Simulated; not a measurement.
# As2Cd6, PBE: a self-consistent calculation at fixed positions

Program: an electronic-structure code (development build), plane waves with its own PAW datasets. The cell is a known structure type with other elements put in, at an estimated volume. It was generated, and needn't be a real material.

## Input

Lengths are in Å, energies in eV and positions fractional. Keys for the starting density, mixing and convergence are left out.

```yaml
crystal:
  lattice:
    - [2.692897, -2.128113, -5.136877]
    - [-0.000197, 3.432284, -5.136877]
    - [4.393702, 5.560397, 0.0]
  atoms:
    - { symbol: As, position: [0.1985, 0.603, 0.5955] }
    - { symbol: As, position: [0.8015, 0.397, 0.4045] }
    - { symbol: Cd, position: [0.4307, 0.8204, 0.2466] }
    - { symbol: Cd, position: [0.7489, 0.1841, 0.2466] }
    - { symbol: Cd, position: [0.067, 0.5023, 0.2466] }
    - { symbol: Cd, position: [0.5693, 0.1796, 0.7534] }
    - { symbol: Cd, position: [0.2511, 0.8159, 0.7534] }
    - { symbol: Cd, position: [0.933, 0.4977, 0.7534] }
kpoints:
  mp_grid: { grid: [4, 4, 3], shift: [0.0, 0.5, 0.0] }
magnetization:
  spin_polarized: false
scf:
  occupations: { method: fermi_dirac, width: 0.0122 }
  lower_state_search: "off"
hamiltonian:
  pseudopotentials: { kind: paw }
  xc: pbe
basis:
  ecutwfc: 420
```

## Result

- Free energy: -59230.8300 eV per cell, -7403.8537 eV per atom (its zero depends on the PAW datasets)
- Energy extrapolated to zero smearing: -59230.8288 eV per cell
- Valence electrons: 150
- k-points at the start of the run: 24
- Spin: not polarised

Electrons near each atom are the smooth valence density's integral over a sphere (radii in Å: As 1.40, Cd 1.40). The spheres may overlap, only waves up to 11 Å⁻¹ are summed, and the values aren't ionic charges.

| Atom | Electrons |
|---|---|
| As 1 | 14.97 |
| As 2 | 14.97 |
| Cd 3 | 18.88 |
| Cd 4 | 18.88 |
| Cd 5 | 18.88 |
| Cd 6 | 18.88 |
| Cd 7 | 18.88 |
| Cd 8 | 18.88 |

Long-wave Fourier components of the smooth valence density, as its integral over the cell times exp(-iG·r), in electrons:

| h k l | d, Å | Re | Im |
|---|---|---|---|
| 0 0 1 | 6.124 | -19.9 | 0.00 |
| 1 0 0 | 5.137 | 8.14 | 0.00 |
| 0 1 1 | 5.137 | 8.15 | 0.00 |
| 1 1 0 | 5.137 | 8.15 | 0.00 |
| 0 1 0 | 4.623 | -25.5 | 0.00 |
| 1 0 -1 | 4.623 | -25.6 | 0.00 |
| 1 1 1 | 4.623 | -25.5 | 0.00 |
| 1 0 1 | 3.485 | 11.0 | 0.00 |
| 0 1 2 | 3.485 | 11.0 | 0.00 |
| 1 1 -1 | 3.485 | 11.0 | 0.00 |
| 1 -1 -1 | 3.089 | -20.0 | 0.00 |
| 1 2 1 | 3.089 | -20.0 | 0.00 |
| 2 1 0 | 3.089 | -20.0 | 0.00 |
| 0 0 2 | 3.062 | -74.1 | 0.00 |

This state isn't known to be the ground state.
